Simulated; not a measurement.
# Cr2ZnN2, PBE: a self-consistent calculation at fixed positions

Program: an electronic-structure code (development build), plane waves with its own PAW datasets. The cell is a known structure type with other elements put in, at an estimated volume. It was generated, and needn't be a real material.

## Input

Lengths are in Å, energies in eV and positions fractional. Keys for the starting density, mixing and convergence are left out.

```yaml
crystal:
  lattice:
    - [0.0, 3.337387, 0.0]
    - [3.337387, 0.0, 0.0]
    - [1.668694, 1.668694, -5.24682]
  atoms:
    - { symbol: Cr, position: [0.3443, 0.3443, 0.3114] }
    - { symbol: Cr, position: [0.6557, 0.6557, 0.6886] }
    - { symbol: Zn, position: [0.0, 0.0, 0.0] }
    - { symbol: "N", position: [0.1411, 0.1411, 0.7178] }
    - { symbol: "N", position: [0.8589, 0.8589, 0.2822] }
kpoints:
  mp_grid: { grid: [6, 6, 4], shift: [0.5, 0.5, 0.0] }
magnetization:
  spin_polarized: false
scf:
  occupations: { method: fermi_dirac }
  lower_state_search: "off"
hamiltonian:
  pseudopotentials: { kind: paw }
  xc: pbe
basis:
  ecutwfc: 420
```

## Result

- Free energy: -10834.5311 eV per cell, -2166.9062 eV per atom (its zero depends on the PAW datasets)
- Energy extrapolated to zero smearing: -10834.3676 eV per cell
- Valence electrons: 50
- k-points at the start of the run: 45
- Spin: not polarised

Electrons near each atom are the smooth valence density's integral over a sphere (radii in Å: Cr 1.40, Zn 1.40, N 1.02). The spheres may overlap, only waves up to 11 Å⁻¹ are summed, and the values aren't ionic charges.

| Atom | Electrons |
|---|---|
| Cr 1 | 13.09 |
| Cr 2 | 13.09 |
| Zn 3 | 14.30 |
| N 4 | 5.20 |
| N 5 | 5.20 |

Long-wave Fourier components of the smooth valence density, as its integral over the cell times exp(-iG·r), in electrons:

| h k l | d, Å | Re | Im |
|---|---|---|---|
| 0 0 1 | 5.247 | -0.39 | 0.00 |
| 0 1 0 | 3.180 | 2.28 | 0.00 |
| 0 1 1 | 3.180 | 2.28 | 0.00 |
| 1 0 0 | 3.180 | 2.28 | 0.00 |
| 1 0 1 | 3.180 | 2.28 | 0.00 |
| 0 0 2 | 2.623 | -9.84 | 0.00 |
| 0 1 2 | 2.415 | 17.9 | 0.00 |
| 1 0 2 | 2.415 | 17.9 | 0.00 |
| 0 1 -1 | 2.415 | 17.9 | 0.00 |
| 1 0 -1 | 2.415 | 17.9 | 0.00 |
| 1 -1 0 | 2.360 | 28.1 | 0.00 |
| 1 1 1 | 2.360 | 28.1 | 0.00 |
| 1 -1 1 | 2.152 | 0.39 | 0.00 |
| 1 -1 -1 | 2.152 | 0.39 | 0.00 |

This state isn't known to be the ground state.
